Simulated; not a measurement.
# MoYSr2O6, PBE +U with spin-orbit coupling: a self-consistent calculation at fixed positions

Program: an electronic-structure code (development build), plane waves with its own PAW datasets. The cell is a known structure type with other elements put in, at an estimated volume. It was generated, and needn't be a real material.

## Input

Lengths are in Å, energies in eV and positions fractional. Keys for the starting density, mixing and convergence are left out.

```yaml
crystal:
  lattice:
    - [0.0, 4.23663844, 4.23663844]
    - [4.23663844, 0.0, 4.23663844]
    - [4.23663844, 4.23663844, 0.0]
  atoms:
    - { symbol: Mo, position: [0.0, 0.0, 0.0] }
    - { symbol: "Y", position: [0.5, 0.5, 0.5] }
    - { symbol: Sr, position: [0.25, 0.25, 0.25] }
    - { symbol: Sr, position: [0.75, 0.75, 0.75] }
    - { symbol: O, position: [0.763180353, 0.236819647, 0.236819647] }
    - { symbol: O, position: [0.236819647, 0.763180353, 0.763180353] }
    - { symbol: O, position: [0.236819647, 0.763180353, 0.236819647] }
    - { symbol: O, position: [0.763180353, 0.236819647, 0.763180353] }
    - { symbol: O, position: [0.236819647, 0.236819647, 0.763180353] }
    - { symbol: O, position: [0.763180353, 0.763180353, 0.236819647] }
kpoints:
  mp_grid: { grid: [4, 4, 4], shift: [0.0, 0.0, 0.0] }
magnetization:
  noncollinear: true
  spin_orbit: true
scf:
  occupations: { method: gaussian, width: 0.0283 }
hamiltonian:
  pseudopotentials: { kind: paw_fr }
  xc: pbe
  hubbard:
    projectors: all-electron-ortho-atomic
    sites: [{ species: Mo, l: d, u_eff: 2.81 }]
basis:
  ecutwfc: 420
```

## Result

- Free energy: -19309.9498 eV per cell, -1930.9950 eV per atom (its zero depends on the PAW datasets)
- Energy extrapolated to zero smearing: -19309.9488 eV per cell
- Valence electrons: 81
- k-points at the start of the run: 36 (the crystal's symmetry wasn't imposed)
- Spin: spinor wavefunctions, with every site's spin moment under 0.01 μB

Electrons near each atom are the smooth valence density's integral over a sphere (radii in Å: Mo 1.40, Y 1.40, Sr 1.40, O 0.95). The spheres may overlap, only waves up to 11 Å⁻¹ are summed, and the values aren't ionic charges.

| Atom | Electrons |
|---|---|
| Mo 1 | 13.08 |
| Y 2 | 9.20 |
| Sr 3 | 7.92 |
| Sr 4 | 7.92 |
| O 5 | 5.67 |
| O 6 | 5.67 |
| O 7 | 5.68 |
| O 8 | 5.68 |
| O 9 | 5.68 |
| O 10 | 5.68 |

Eigenvalues of the Hubbard occupation matrices (spin and orbital together):

- Mo 1 4d: 0.34 0.34 0.36 0.36 0.38 0.38 0.39 0.39 0.59 0.59

Long-wave Fourier components of the smooth valence density, as the integral over the cell of the density times exp(-iG·r), in electrons:

| h k l | d, Å | Re | Im |
|---|---|---|---|
| 0 0 1 | 4.892 | 5.45 | 0.00 |
| 0 1 0 | 4.892 | 5.45 | 0.00 |
| 1 0 0 | 4.892 | 5.45 | 0.00 |
| 1 1 1 | 4.892 | 5.45 | 0.00 |
| 0 1 1 | 4.237 | 15.1 | 0.00 |
| 1 0 1 | 4.237 | 15.1 | 0.00 |
| 1 1 0 | 4.237 | 15.2 | 0.00 |
| 0 1 -1 | 2.996 | 13.1 | 0.00 |
| 1 0 -1 | 2.996 | 13.1 | 0.00 |
| 1 1 2 | 2.996 | 13.1 | 0.00 |
| 1 2 1 | 2.996 | 13.1 | 0.00 |
| 1 -1 0 | 2.996 | 13.1 | 0.00 |
| 2 1 1 | 2.996 | 13.1 | 0.00 |
| 0 1 2 | 2.555 | 1.24 | 0.00 |

A later search on this cell and these settings reached a state 31 meV per atom lower, so the state above isn't the ground state.
